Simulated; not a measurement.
# KZn4P3, PBE: a self-consistent calculation at fixed positions

Program: an electronic-structure code (development build), plane waves with its own PAW datasets. The cell is strained, with displaced atoms. It was generated, and needn't be a real material.

## Input

Lengths are in Å, energies in eV and positions fractional. Keys for the starting density, mixing and convergence are left out.

```yaml
crystal:
  lattice:
    - [3.922478, 0.009463, 0.05278]
    - [-1.953044, 3.554466, -0.069196]
    - [0.143203, -2.512017, 11.919576]
  atoms:
    - { symbol: K, position: [0.46658, 0.97147, 0.499143] }
    - { symbol: Zn, position: [0.285964, 0.609514, 0.909465] }
    - { symbol: Zn, position: [0.680793, 0.393255, 0.083833] }
    - { symbol: Zn, position: [0.08991, 0.19176, 0.257351] }
    - { symbol: Zn, position: [0.9373, 0.83978, 0.741867] }
    - { symbol: P, position: [0.258593, 0.466518, 0.696795] }
    - { symbol: P, position: [0.778185, 0.5474, 0.303938] }
    - { symbol: P, position: [0.98753, 0.988284, 0.002337] }
kpoints:
  mp_grid: { grid: [5, 5, 2], shift: [0.0, 0.0, 0.0] }
magnetization:
  spin_polarized: false
scf:
  occupations: { method: fermi_dirac }
  lower_state_search: "off"
hamiltonian:
  pseudopotentials: { kind: paw }
  xc: pbe
basis:
  ecutwfc: 420
```

## Result

- Free energy: -17083.0997 eV per cell, -2135.3875 eV per atom (its zero depends on the PAW datasets)
- Energy extrapolated to zero smearing: -17083.0831 eV per cell
- Valence electrons: 72
- k-points at the start of the run: 26
- Spin: not polarised

Electrons near each atom are the smooth valence density's integral over a sphere (radii in Å: K 1.40, Zn 1.40, P 1.39). The spheres may overlap, only waves up to 11 Å⁻¹ are summed, and the values aren't ionic charges.

| Atom | Electrons |
|---|---|
| K 1 | 7.87 |
| Zn 2 | 11.19 |
| Zn 3 | 11.20 |
| Zn 4 | 11.36 |
| Zn 5 | 11.35 |
| P 6 | 4.58 |
| P 7 | 4.57 |
| P 8 | 4.58 |

Long-wave Fourier components of the smooth valence density, as the integral over the cell of the density times exp(-iG·r), in electrons:

| h k l | d, Å | Re | Im |
|---|---|---|---|
| 0 0 1 | 11.885 | 11.8 | 0.30 |
| 0 0 2 | 5.943 | -6.54 | 0.31 |
| 0 0 3 | 3.962 | 3.09 | -0.33 |
| 0 1 -1 | 3.549 | 6.85 | -2.22 |
| 0 1 0 | 3.474 | -2.67 | 0.73 |
| 1 0 0 | 3.430 | 7.16 | -3.00 |
| 1 -1 0 | 3.400 | 5.98 | -0.74 |
| 1 -1 1 | 3.387 | -0.75 | -1.20 |
| 1 0 -1 | 3.373 | -2.91 | 0.04 |
| 0 1 -2 | 3.332 | 5.96 | 1.80 |
| 1 0 1 | 3.223 | 6.16 | 2.03 |
| 1 -1 -1 | 3.163 | 3.35 | 0.11 |
| 0 1 1 | 3.154 | -33.8 | 0.37 |
| 1 -1 2 | 3.131 | -33.1 | -3.33 |

This state isn't known to be the ground state.
